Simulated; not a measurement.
# PtI4, a composed functional: a self-consistent calculation at fixed positions

Program: an electronic-structure code (development build), plane waves with its own PAW datasets. The cell is a known structure type with other elements put in, then strained and with its atoms displaced. It was generated, and needn't be a real material.

## Input

Lengths are in Å, energies in eV and positions fractional. Keys for the starting density, mixing and convergence are left out.

```yaml
crystal:
  lattice:
    - [5.919174, 0.047746, 0.331434]
    - [0.047746, 5.960924, 0.116231]
    - [0.331434, 0.116231, 6.070532]
  atoms:
    - { symbol: Pt, position: [0.002053, 0.004081, 0.995682] }
    - { symbol: I, position: [0.244943, 0.237863, 0.272423] }
    - { symbol: I, position: [0.761007, 0.719209, 0.253726] }
    - { symbol: I, position: [0.2668, 0.763901, 0.724771] }
    - { symbol: I, position: [0.765117, 0.239713, 0.755725] }
kpoints:
  mp_grid: { grid: [2, 2, 2], shift: [0, 0, 0] }
magnetization:
  spin_polarized: false
scf:
  occupations: { method: fermi_dirac }
hamiltonian:
  pseudopotentials: { kind: paw }
  xc: { exchange: pbe, correlation: pbe, exx: { coeff: 0.428 } }
basis:
  ecutwfc: 420
```

## Result

The hybrid ran on the mesh above. Its free energy and density were then corrected to a 3×3×3 mesh, by adding the change that a PBE run showed between the two meshes.

- Free energy: -42597.2896 eV per cell, -8519.4579 eV per atom (its zero depends on the PAW datasets)
- Valence electrons: 86
- k-points at the start of the run: 8
- Spin: not polarised

Electrons near each atom are the smooth valence density's integral over a sphere (radii in Å: Pt 1.40, I 1.40). The spheres may overlap, only waves up to 11 Å⁻¹ are summed, and the values aren't ionic charges.

| Atom | Electrons |
|---|---|
| Pt 1 | 16.84 |
| I 2 | 15.02 |
| I 3 | 15.00 |
| I 4 | 15.00 |
| I 5 | 15.04 |

Long-wave Fourier components of the smooth valence density, as its integral over the cell times exp(-iG·r), in electrons:

| h k l | d, Å | Re | Im |
|---|---|---|---|
| 0 0 1 | 6.039 | 11.5 | 0.31 |
| 0 1 0 | 5.957 | 16.1 | -0.69 |
| 1 0 0 | 5.892 | 16.9 | -0.30 |
| 1 0 1 | 4.470 | 13.8 | 2.91 |
| 0 1 1 | 4.323 | 13.3 | 2.57 |
| 1 1 0 | 4.216 | 13.2 | -6.18 |
| 0 1 -1 | 4.164 | 13.0 | -5.03 |
| 1 -1 0 | 4.162 | 13.1 | -1.41 |
| 1 0 -1 | 4.003 | 13.3 | 4.66 |
| 1 1 1 | 3.641 | 12.9 | 46.3 |
| 1 -1 1 | 3.513 | 6.31 | -44.0 |
| 1 -1 -1 | 3.348 | 16.7 | 43.2 |
| 1 1 -1 | 3.298 | 12.4 | -43.2 |
| 0 0 2 | 3.020 | -28.6 | 1.51 |

This state isn't known to be the ground state.
